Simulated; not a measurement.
# Rh3Se8, PBE: a self-consistent calculation at fixed positions

Program: an electronic-structure code (development build), plane waves with its own PAW datasets. The cell is disordered. It was generated, and needn't be a real material.

## Input

Lengths are in Å, energies in eV and positions fractional. Keys for the starting density, mixing and convergence are left out.

```yaml
crystal:
  lattice:
    - [6.336095, 0.517362, 0.597129]
    - [0.071985, 5.527509, -0.131738]
    - [0.235804, 0.00338, 6.208085]
  atoms:
    - { symbol: Rh, position: [0.151196, 0.107313, 0.13738] }
    - { symbol: Rh, position: [0.130652, 0.612546, 0.297201] }
    - { symbol: Rh, position: [0.626435, 0.242556, 0.95485] }
    - { symbol: Se, position: [0.37669, 0.137072, 0.640975] }
    - { symbol: Se, position: [0.541884, 0.449436, 0.371558] }
    - { symbol: Se, position: [0.871651, 0.803083, 0.994001] }
    - { symbol: Se, position: [0.020058, 0.384341, 0.799597] }
    - { symbol: Se, position: [0.316797, 0.686279, 0.738875] }
    - { symbol: Se, position: [0.8407, 0.149717, 0.507532] }
    - { symbol: Se, position: [0.769924, 0.698179, 0.606189] }
    - { symbol: Se, position: [0.527033, 0.908885, 0.271958] }
kpoints:
  mp_grid: { grid: [3, 3, 3], shift: [0.5, 0.5, 0.5] }
magnetization:
  spin_polarized: false
scf:
  occupations: { method: fermi_dirac }
  lower_state_search: "off"
hamiltonian:
  pseudopotentials: { kind: paw }
  xc: pbe
basis:
  ecutwfc: 420
```

## Result

- Free energy: -62954.2456 eV per cell, -5723.1132 eV per atom (its zero depends on the PAW datasets)
- Energy extrapolated to zero smearing: -62954.0729 eV per cell
- Valence electrons: 179
- k-points at the start of the run: 14
- Spin: not polarised

Electrons near each atom are the smooth valence density's integral over a sphere (radii in Å: Rh 1.40, Se 1.40). The spheres may overlap, only waves up to 11 Å⁻¹ are summed, and the values aren't ionic charges.

| Atom | Electrons |
|---|---|
| Rh 1 | 15.86 |
| Rh 2 | 15.84 |
| Rh 3 | 15.90 |
| Se 4 | 14.99 |
| Se 5 | 15.01 |
| Se 6 | 14.94 |
| Se 7 | 15.00 |
| Se 8 | 14.86 |
| Se 9 | 14.91 |
| Se 10 | 14.96 |
| Se 11 | 14.95 |

Long-wave Fourier components of the smooth valence density, as its integral over the cell times exp(-iG·r), in electrons:

| h k l | d, Å | Re | Im |
|---|---|---|---|
| 1 0 0 | 6.301 | -1.88 | 5.30 |
| 0 0 1 | 6.155 | -8.91 | 2.89 |
| 0 1 0 | 5.503 | 1.03 | -2.89 |
| 1 0 1 | 4.731 | 10.6 | 2.54 |
| 1 1 0 | 4.356 | -7.41 | 8.80 |
| 0 1 -1 | 4.176 | 3.23 | 6.39 |
| 1 0 -1 | 4.135 | 18.4 | -8.91 |
| 0 1 1 | 4.032 | 14.8 | -12.4 |
| 1 -1 0 | 3.962 | -6.64 | -1.93 |
| 1 1 1 | 3.669 | -0.92 | -1.57 |
| 1 -1 1 | 3.511 | 0.25 | -15.5 |
| 1 1 -1 | 3.452 | -6.04 | 14.1 |
| 1 -1 -1 | 3.177 | 1.82 | -2.36 |
| 2 0 0 | 3.151 | 3.20 | -1.39 |

This state isn't known to be the ground state.
